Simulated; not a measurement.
# MgPbLi2, a composed functional: a self-consistent calculation at fixed positions

Program: an electronic-structure code (development build), plane waves with its own PAW datasets. The cell is strained, with displaced atoms. It was generated, and needn't be a real material.

## Input

Lengths are in Å, energies in eV and positions fractional. Keys for the starting density, mixing and convergence are left out.

```yaml
crystal:
  lattice:
    - [0.008507, 3.447901, 3.494556]
    - [3.373923, 0.033069, 3.469994]
    - [3.352051, 3.401466, 0.054941]
  atoms:
    - { symbol: Mg, position: [0.966956, 0.933993, 0.114176] }
    - { symbol: Pb, position: [0.443324, 0.507501, 0.540971] }
    - { symbol: Li, position: [0.258123, 0.313364, 0.260931] }
    - { symbol: Li, position: [0.784751, 0.751946, 0.649707] }
kpoints:
  mp_grid: { grid: [5, 5, 5], shift: [0.5, 0.0, 0.5] }
magnetization:
  spin_polarized: false
scf:
  occupations: { method: fermi_dirac }
  lower_state_search: "off"
hamiltonian:
  pseudopotentials: { kind: paw }
  xc: { exchange: r2scan, correlation: pbesol }
basis:
  ecutwfc: 500
```

## Result

- Free energy: -14274.6596 eV per cell, -3568.6649 eV per atom (its zero depends on the PAW datasets)
- Energy extrapolated to zero smearing: -14274.6430 eV per cell
- Valence electrons: 30
- k-points at the start of the run: 63
- Spin: not polarised

Electrons near each atom are the smooth valence density's integral over a sphere (radii in Å: Mg 1.40, Pb 1.40, Li 1.40). The spheres may overlap, only waves up to 11 Å⁻¹ are summed, and the values aren't ionic charges.

| Atom | Electrons |
|---|---|
| Mg 1 | 8.87 |
| Pb 2 | 12.17 |
| Li 3 | 2.80 |
| Li 4 | 2.88 |

Long-wave Fourier components of the smooth valence density, as the integral over the cell of the density times exp(-iG·r), in electrons:

| h k l | d, Å | Re | Im |
|---|---|---|---|
| 1 1 1 | 3.970 | 0.14 | -1.37 |
| 1 0 0 | 3.957 | -0.98 | -1.78 |
| 0 1 0 | 3.920 | -3.21 | 3.83 |
| 0 0 1 | 3.887 | -4.76 | -3.22 |
| 1 1 0 | 3.454 | 10.6 | 8.41 |
| 1 0 1 | 3.407 | 11.2 | -3.42 |
| 0 1 1 | 3.359 | 11.7 | -5.01 |
| 2 1 1 | 2.454 | 14.6 | 2.40 |
| 1 2 1 | 2.419 | 14.2 | 1.38 |
| 0 1 -1 | 2.398 | 11.0 | 5.43 |
| 1 0 -1 | 2.397 | 11.0 | 7.14 |
| 1 -1 0 | 2.397 | 14.4 | 1.10 |
| 1 1 2 | 2.387 | 11.9 | -5.26 |
| 2 2 1 | 2.093 | -0.59 | 1.96 |

This state isn't known to be the ground state.
